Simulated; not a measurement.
# Os2, a composed functional: a self-consistent calculation at fixed positions

Program: an electronic-structure code (development build), plane waves with its own PAW datasets. The cell matches entry 8104267 of the Crystallography Open Database, at 1.038 times its volume per atom.

## Input

Lengths are in Å, energies in eV and positions fractional. Keys for the starting density, mixing and convergence are left out.

```yaml
crystal:
  lattice:
    - [2.76408969, 0.0, 0.0]
    - [-1.38204485, 2.39377579, 0.0]
    - [0.0, 0.0, 4.364544]
  atoms:
    - { symbol: Os, position: [0.3333, 0.6667, 0.25] }
    - { symbol: Os, position: [0.6666, 0.3333, 0.75] }
kpoints:
  mp_grid: { grid: [7, 7, 4], shift: [0.0, 0.0, 0.5] }
magnetization:
  spin_polarized: false
scf:
  occupations: { method: fermi_dirac }
  lower_state_search: "off"
hamiltonian:
  pseudopotentials: { kind: paw }
  xc:
    exchange: { pbe: { weight: 1.0, kappa: 1.255, mu: 0.1081 } }
    correlation: lyp
basis:
  ecutwfc: 420
```

## Result

- Free energy: -22400.1687 eV per cell, -11200.0843 eV per atom (its zero depends on the PAW datasets)
- Energy extrapolated to zero smearing: -22400.1301 eV per cell
- Valence electrons: 32
- k-points at the start of the run: 32
- Spin: not polarised

Electrons near each atom are the smooth valence density's integral over a sphere (radii in Å: Os 1.40). The spheres may overlap, only waves up to 11 Å⁻¹ are summed, and the values aren't ionic charges.

| Atom | Electrons |
|---|---|
| Os 1 | 15.10 |
| Os 2 | 15.10 |

Long-wave Fourier components of the smooth valence density, as its integral over the cell times exp(-iG·r), in electrons:

| h k l | d, Å | Re | Im |
|---|---|---|---|
| 0 1 0 | 2.394 | -6.82 | 0.00 |
| 1 -1 0 | 2.394 | -6.82 | 0.00 |
| 1 0 0 | 2.394 | -6.82 | 0.00 |
| 0 0 2 | 2.182 | -11.8 | 0.00 |
| 0 1 1 | 2.099 | 9.57 | 0.00 |
| 0 1 -1 | 2.099 | -9.57 | 0.00 |
| 1 0 1 | 2.099 | -9.56 | 0.00 |
| 1 0 -1 | 2.099 | 9.56 | 0.00 |
| 1 -1 1 | 2.099 | 9.56 | 0.00 |
| 1 -1 -1 | 2.099 | -9.56 | 0.00 |
| 0 1 2 | 1.613 | 3.14 | 0.00 |
| 0 1 -2 | 1.613 | 3.14 | 0.00 |
| 1 0 2 | 1.613 | 3.14 | 0.00 |
| 1 0 -2 | 1.613 | 3.14 | 0.00 |

This state isn't known to be the ground state.
